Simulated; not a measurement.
# Ni8B2Nd2, a composed functional: a self-consistent calculation at fixed positions

Program: an electronic-structure code (development build), plane waves with its own PAW datasets. The cell is strained, with displaced atoms. It was generated, and needn't be a real material.

## Input

Lengths are in Å, energies in eV and positions fractional. Keys for the starting density, mixing and convergence are left out.

```yaml
crystal:
  lattice:
    - [5.054953, 0.02005, 0.044836]
    - [-2.510113, 4.372678, -0.012593]
    - [0.061711, 0.015615, 6.991966]
  atoms:
    - { symbol: Ni, position: [0.32332, 0.664869, 0.981988] }
    - { symbol: Ni, position: [0.649995, 0.327136, 0.999593] }
    - { symbol: B, position: [0.32831, 0.646553, 0.506463] }
    - { symbol: B, position: [0.669298, 0.355229, 0.487492] }
    - { symbol: Nd, position: [0.033854, 0.008877, 0.503229] }
    - { symbol: Nd, position: [0.00511, 0.993296, 0.995358] }
    - { symbol: Ni, position: [0.497387, 0.991936, 0.283837] }
    - { symbol: Ni, position: [0.498824, 0.482786, 0.295133] }
    - { symbol: Ni, position: [0.028007, 0.491573, 0.290657] }
    - { symbol: Ni, position: [0.012391, 0.51773, 0.71874] }
    - { symbol: Ni, position: [0.505204, 0.502017, 0.71627] }
    - { symbol: Ni, position: [0.495847, 0.008364, 0.726572] }
kpoints:
  mp_grid: { grid: [4, 4, 3], shift: [0.5, 0.5, 0.5] }
magnetization:
  spin_polarized: false
scf:
  occupations: { method: cold, width: 0.1881 }
  lower_state_search: standard
hamiltonian:
  pseudopotentials: { kind: paw }
  xc: { exchange: r2scan, correlation: pbesol }
basis:
  ecutwfc: 500
```

## Result

- Free energy: -61821.5301 eV per cell, -5151.7942 eV per atom (its zero depends on the PAW datasets)
- Energy extrapolated to zero smearing: -61821.4908 eV per cell
- Valence electrons: 178
- k-points at the start of the run: 24
- Spin: not polarised

Electrons near each atom are the smooth valence density's integral over a sphere (radii in Å: Ni 1.38, B 1.15, Nd 1.40). The spheres may overlap, only waves up to 11 Å⁻¹ are summed, and the values aren't ionic charges.

| Atom | Electrons |
|---|---|
| Ni 1 | 17.84 |
| Ni 2 | 17.76 |
| B 3 | 3.03 |
| B 4 | 3.04 |
| Nd 5 | 11.65 |
| Nd 6 | 11.60 |
| Ni 7 | 17.96 |
| Ni 8 | 18.19 |
| Ni 9 | 18.04 |
| Ni 10 | 18.09 |
| Ni 11 | 18.12 |
| Ni 12 | 17.99 |

Long-wave Fourier components of the smooth valence density, as the integral over the cell of the density times exp(-iG·r), in electrons:

| h k l | d, Å | Re | Im |
|---|---|---|---|
| 0 0 1 | 6.991 | 6.69 | 3.18 |
| 1 0 0 | 4.394 | -31.2 | -7.97 |
| 0 1 0 | 4.383 | -30.2 | -1.13 |
| 1 -1 0 | 4.364 | -29.4 | -2.70 |
| 1 0 1 | 3.750 | -7.54 | 0.86 |
| 1 -1 1 | 3.724 | -5.78 | -1.32 |
| 0 1 1 | 3.721 | -7.90 | -0.13 |
| 0 1 -1 | 3.706 | 0.55 | 1.31 |
| 1 0 -1 | 3.691 | -7.31 | 1.60 |
| 1 -1 -1 | 3.680 | -11.2 | 0.41 |
| 0 0 2 | 3.495 | -31.1 | 8.84 |
| 1 0 2 | 2.759 | 24.3 | -2.36 |
| 1 -1 2 | 2.746 | 18.8 | -5.41 |
| 0 1 2 | 2.739 | 18.3 | -3.22 |

This state isn't known to be the ground state. Spin polarisation was switched off, and a magnetic state may lie much lower.
